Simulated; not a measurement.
# Cs2Ni2Cl5, BLYP: a self-consistent calculation at fixed positions

Program: an electronic-structure code (development build), plane waves with its own PAW datasets. The cell is a crystal's, with a point defect. It was generated, and needn't be a real material.

## Input

Lengths are in Å, energies in eV and positions fractional. Keys for the starting density, mixing and convergence are left out.

```yaml
crystal:
  lattice:
    - [6.919701, 0.013654, -0.051745]
    - [-3.448026, 5.943353, -0.126618]
    - [-0.043349, -0.147511, 5.826214]
  atoms:
    - { symbol: Cs, position: [0.336974, 0.67115, 0.771761] }
    - { symbol: Cs, position: [0.665571, 0.362334, 0.28024] }
    - { symbol: Ni, position: [0.010718, 0.030799, 0.029207] }
    - { symbol: Ni, position: [0.003809, 0.980916, 0.482634] }
    - { symbol: Cl, position: [0.155605, 0.330575, 0.250049] }
    - { symbol: Cl, position: [0.86579, 0.148661, 0.741053] }
    - { symbol: Cl, position: [0.697208, 0.83221, 0.271805] }
    - { symbol: Cl, position: [0.794322, 0.64234, 0.763804] }
    - { symbol: Cl, position: [0.341403, 0.201115, 0.782486] }
kpoints:
  mp_grid: { grid: [3, 3, 3], shift: [0.0, 0.0, 0.5] }
magnetization:
  spin_polarized: false
scf:
  occupations: { method: fermi_dirac }
  lower_state_search: "off"
hamiltonian:
  pseudopotentials: { kind: paw }
  xc: blyp
basis:
  ecutwfc: 420
```

## Result

- Free energy: -28506.7364 eV per cell, -3167.4152 eV per atom (its zero depends on the PAW datasets)
- Energy extrapolated to zero smearing: -28506.5772 eV per cell
- Valence electrons: 89
- k-points at the start of the run: 14
- Spin: not polarised

Electrons near each atom are the smooth valence density's integral over a sphere (radii in Å: Cs 1.40, Ni 1.38, Cl 1.28). The spheres may overlap, only waves up to 11 Å⁻¹ are summed, and the values aren't ionic charges.

| Atom | Electrons |
|---|---|
| Cs 1 | 6.72 |
| Cs 2 | 6.72 |
| Ni 3 | 17.52 |
| Ni 4 | 17.39 |
| Cl 5 | 6.31 |
| Cl 6 | 6.29 |
| Cl 7 | 6.31 |
| Cl 8 | 6.20 |
| Cl 9 | 6.21 |

Long-wave Fourier components of the smooth valence density, as its integral over the cell times exp(-iG·r), in electrons:

| h k l | d, Å | Re | Im |
|---|---|---|---|
| 1 0 0 | 5.989 | 30.0 | 4.50 |
| 1 -1 0 | 5.971 | 39.9 | 5.27 |
| 0 1 0 | 5.944 | 26.9 | -6.33 |
| 0 0 1 | 5.820 | 0.07 | 1.21 |
| 0 1 -1 | 4.269 | 3.25 | -2.12 |
| 1 0 -1 | 4.256 | -4.85 | 0.36 |
| 1 -1 1 | 4.195 | 2.69 | -2.36 |
| 1 -1 -1 | 4.141 | -2.07 | 9.53 |
| 1 0 1 | 4.096 | 3.66 | -6.99 |
| 0 1 1 | 4.057 | -4.04 | -6.70 |
| 2 -1 0 | 3.459 | 32.6 | 4.20 |
| 1 1 0 | 3.444 | 23.7 | -3.68 |
| 1 -2 0 | 3.434 | 30.5 | 4.78 |
| 1 1 -1 | 3.033 | -1.67 | -4.70 |

This state isn't known to be the ground state.
